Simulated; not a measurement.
# PaNa3F8, r2SCAN: a self-consistent calculation at fixed positions

Program: an electronic-structure code (development build), plane waves with its own PAW datasets. The cell is a known structure type with other elements put in, at an estimated volume, with no exact symmetry. It was generated, and needn't be a real material.

## Input

Lengths are in Å, energies in eV and positions fractional. Keys for the starting density, mixing and convergence are left out.

```yaml
crystal:
  lattice:
    - [0.03822852, 5.7545214, 0.05139434]
    - [5.50469525, 0.03822852, -0.0733193]
    - [2.84454758, 2.84514539, -5.502938]
  atoms:
    - { symbol: Pa, position: [0.961352, 0.985899, 0.016593] }
    - { symbol: Na, position: [0.26017, 0.750761, 0.501315] }
    - { symbol: Na, position: [0.785142, 0.284842, 0.485423] }
    - { symbol: Na, position: [0.542903, 0.527841, 0.986053] }
    - { symbol: F, position: [0.310028, 0.323411, 0.780826] }
    - { symbol: F, position: [0.316939, 0.865281, 0.777717] }
    - { symbol: F, position: [0.915768, 0.927724, 0.704358] }
    - { symbol: F, position: [0.845806, 0.3832, 0.787322] }
    - { symbol: F, position: [0.678702, 0.088462, 0.253829] }
    - { symbol: F, position: [0.648979, 0.655309, 0.226079] }
    - { symbol: F, position: [0.150262, 0.583055, 0.235012] }
    - { symbol: F, position: [0.088485, 0.084744, 0.287954] }
kpoints:
  mp_grid: { grid: [4, 4, 4], shift: [0.0, 0.0, 0.5] }
magnetization:
  spin_polarized: false
scf:
  occupations: { method: gaussian, width: 0.0754 }
  lower_state_search: "off"
hamiltonian:
  pseudopotentials: { kind: paw }
  xc: r2scan
basis:
  ecutwfc: 500
```

## Result

- Free energy: -24619.2137 eV per cell, -2051.6011 eV per atom (its zero depends on the PAW datasets)
- Energy extrapolated to zero smearing: -24619.2137 eV per cell
- Valence electrons: 96
- k-points at the start of the run: 32
- Spin: not polarised

Electrons near each atom are the smooth valence density's integral over a sphere (radii in Å: Pa 1.40, Na 1.40, F 0.96). The spheres may overlap, only waves up to 11 Å⁻¹ are summed, and the values aren't ionic charges.

| Atom | Electrons |
|---|---|
| Pa 1 | 9.62 |
| Na 2 | 8.29 |
| Na 3 | 8.37 |
| Na 4 | 8.36 |
| F 5 | 6.72 |
| F 6 | 6.71 |
| F 7 | 6.71 |
| F 8 | 6.73 |
| F 9 | 6.78 |
| F 10 | 6.78 |
| F 11 | 6.71 |
| F 12 | 6.70 |

Long-wave Fourier components of the smooth valence density, as its integral over the cell times exp(-iG·r), in electrons:

| h k l | d, Å | Re | Im |
|---|---|---|---|
| 0 0 1 | 5.490 | 2.83 | -1.17 |
| 1 0 0 | 5.135 | 9.08 | 2.74 |
| 1 0 1 | 5.058 | 2.71 | 3.02 |
| 0 1 1 | 4.973 | 0.51 | 0.98 |
| 0 1 0 | 4.868 | 3.13 | 1.68 |
| 1 1 1 | 4.005 | 0.34 | 1.69 |
| 1 -1 0 | 3.949 | 1.11 | 4.46 |
| 1 -1 -1 | 3.256 | 14.3 | -0.37 |
| 1 1 2 | 3.246 | 29.6 | -3.18 |
| 1 1 0 | 3.225 | 27.4 | -5.59 |
| 1 -1 1 | 3.158 | 29.4 | -0.98 |
| 1 0 -1 | 3.114 | -11.2 | 2.40 |
| 0 1 2 | 3.086 | 1.75 | -0.36 |
| 1 0 2 | 3.062 | -2.29 | 1.45 |

This state isn't known to be the ground state.
